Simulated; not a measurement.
# SrInHSi, r2SCAN: a self-consistent calculation at fixed positions

Program: an electronic-structure code (development build), plane waves with its own PAW datasets. The cell is a known structure type with other elements put in, at an estimated volume, with no exact symmetry. It was generated, and needn't be a real material.

## Input

Lengths are in Å, energies in eV and positions fractional. Keys for the starting density, mixing and convergence are left out.

```yaml
crystal:
  lattice:
    - [2.0999131, 3.77040973, -0.01404675]
    - [-2.26891121, 3.86798009, -0.04615736]
    - [0.03835384, -0.04151795, 5.26403996]
  atoms:
    - { symbol: Sr, position: [0.995357, 0.00902, 0.984896] }
    - { symbol: In, position: [0.668753, 0.674582, 0.537278] }
    - { symbol: H, position: [0.677526, 0.674722, 0.902272] }
    - { symbol: Si, position: [0.329315, 0.334707, 0.449101] }
kpoints:
  mp_grid: { grid: [5, 5, 4], shift: [0.5, 0.0, 0.5] }
magnetization:
  spin_polarized: false
scf:
  occupations: { method: gaussian, width: 0.2505 }
  lower_state_search: "off"
hamiltonian:
  pseudopotentials: { kind: paw }
  xc: r2scan
basis:
  ecutwfc: 500
```

## Result

- Free energy: -9823.4625 eV per cell, -2455.8656 eV per atom (its zero depends on the PAW datasets)
- Energy extrapolated to zero smearing: -9823.4625 eV per cell
- Valence electrons: 28
- k-points at the start of the run: 50
- Spin: not polarised

Electrons near each atom are the smooth valence density's integral over a sphere (radii in Å: Sr 1.40, In 1.40, H 0.66, Si 1.40). The spheres may overlap, only waves up to 11 Å⁻¹ are summed, and the values aren't ionic charges.

| Atom | Electrons |
|---|---|
| Sr 1 | 7.98 |
| In 2 | 11.67 |
| H 3 | 0.67 |
| Si 4 | 3.31 |

Long-wave Fourier components of the smooth valence density, as its integral over the cell times exp(-iG·r), in electrons:

| h k l | d, Å | Re | Im |
|---|---|---|---|
| 0 0 1 | 5.263 | -4.88 | 2.80 |
| 0 1 0 | 3.864 | 0.31 | 6.83 |
| 1 1 0 | 3.816 | -0.71 | -6.72 |
| 1 0 0 | 3.719 | 0.07 | 7.06 |
| 0 1 -1 | 3.145 | 11.0 | -5.14 |
| 1 1 -1 | 3.112 | 6.96 | 5.31 |
| 0 1 1 | 3.085 | 6.13 | -5.82 |
| 1 1 1 | 3.067 | 11.2 | 4.08 |
| 1 0 1 | 3.044 | 6.24 | -5.30 |
| 1 0 -1 | 3.031 | 10.7 | -4.42 |
| 0 0 2 | 2.632 | 10.5 | -1.30 |
| 1 2 0 | 2.242 | 9.20 | -0.97 |
| 0 1 -2 | 2.196 | -1.26 | 2.87 |
| 1 -1 0 | 2.183 | 8.82 | 0.45 |

This state isn't known to be the ground state.
